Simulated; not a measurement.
# Ca, PBE: a self-consistent calculation at fixed positions

Program: an electronic-structure code (development build), plane waves with its own PAW datasets. The cell is a known structure type with other elements put in, then strained and with its atoms displaced. It was generated, and needn't be a real material.

## Input

Lengths are in Å, energies in eV and positions fractional. Keys for the starting density, mixing and convergence are left out.

```yaml
crystal:
  lattice:
    - [-1.931913, 1.864292, 1.880408]
    - [1.919228, -1.871503, 1.874934]
    - [1.958866, 1.898457, -1.887619]
  atoms:
    - { symbol: Ca, position: [0.952232, 0.987373, 0.985541] }
kpoints:
  mp_grid: { grid: [7, 7, 7], shift: [0.5, 0.5, 0.5] }
magnetization:
  spin_polarized: false
scf:
  occupations: { method: fermi_dirac }
  lower_state_search: "off"
hamiltonian:
  pseudopotentials: { kind: paw }
  xc: pbe
basis:
  ecutwfc: 420
```

## Result

- Free energy: -1816.3906 eV per cell, -1816.3906 eV per atom (its zero depends on the PAW datasets)
- Energy extrapolated to zero smearing: -1816.3759 eV per cell
- Valence electrons: 10
- k-points at the start of the run: 172
- Spin: not polarised

Electrons near each atom are the smooth valence density's integral over a sphere (radii in Å: Ca 1.40). The spheres may overlap, only waves up to 11 Å⁻¹ are summed, and the values aren't ionic charges.

| Atom | Electrons |
|---|---|
| Ca 1 | 8.59 |

Long-wave Fourier components of the smooth valence density, as its integral over the cell times exp(-iG·r), in electrons:

| h k l | d, Å | Re | Im |
|---|---|---|---|
| 0 0 1 | 2.720 | 5.09 | 0.46 |
| 1 0 -1 | 2.707 | 4.98 | 1.06 |
| 0 1 0 | 2.689 | 5.05 | 0.40 |
| 1 -1 0 | 2.682 | 4.93 | 1.11 |
| 0 1 -1 | 2.663 | 5.03 | -0.06 |
| 1 0 0 | 2.653 | 4.79 | 1.48 |
| 1 -1 -1 | 1.939 | 3.47 | 0.45 |
| 1 -1 1 | 1.881 | 3.16 | 1.02 |
| 1 1 -1 | 1.878 | 3.17 | 0.94 |
| 1 0 -2 | 1.579 | 2.26 | 0.27 |
| 0 1 1 | 1.569 | 2.21 | 0.38 |
| 2 -1 -1 | 1.562 | 2.02 | 0.93 |
| 1 -2 0 | 1.557 | 2.18 | 0.31 |
| 0 1 -2 | 1.554 | 2.18 | -0.22 |

This state isn't known to be the ground state.
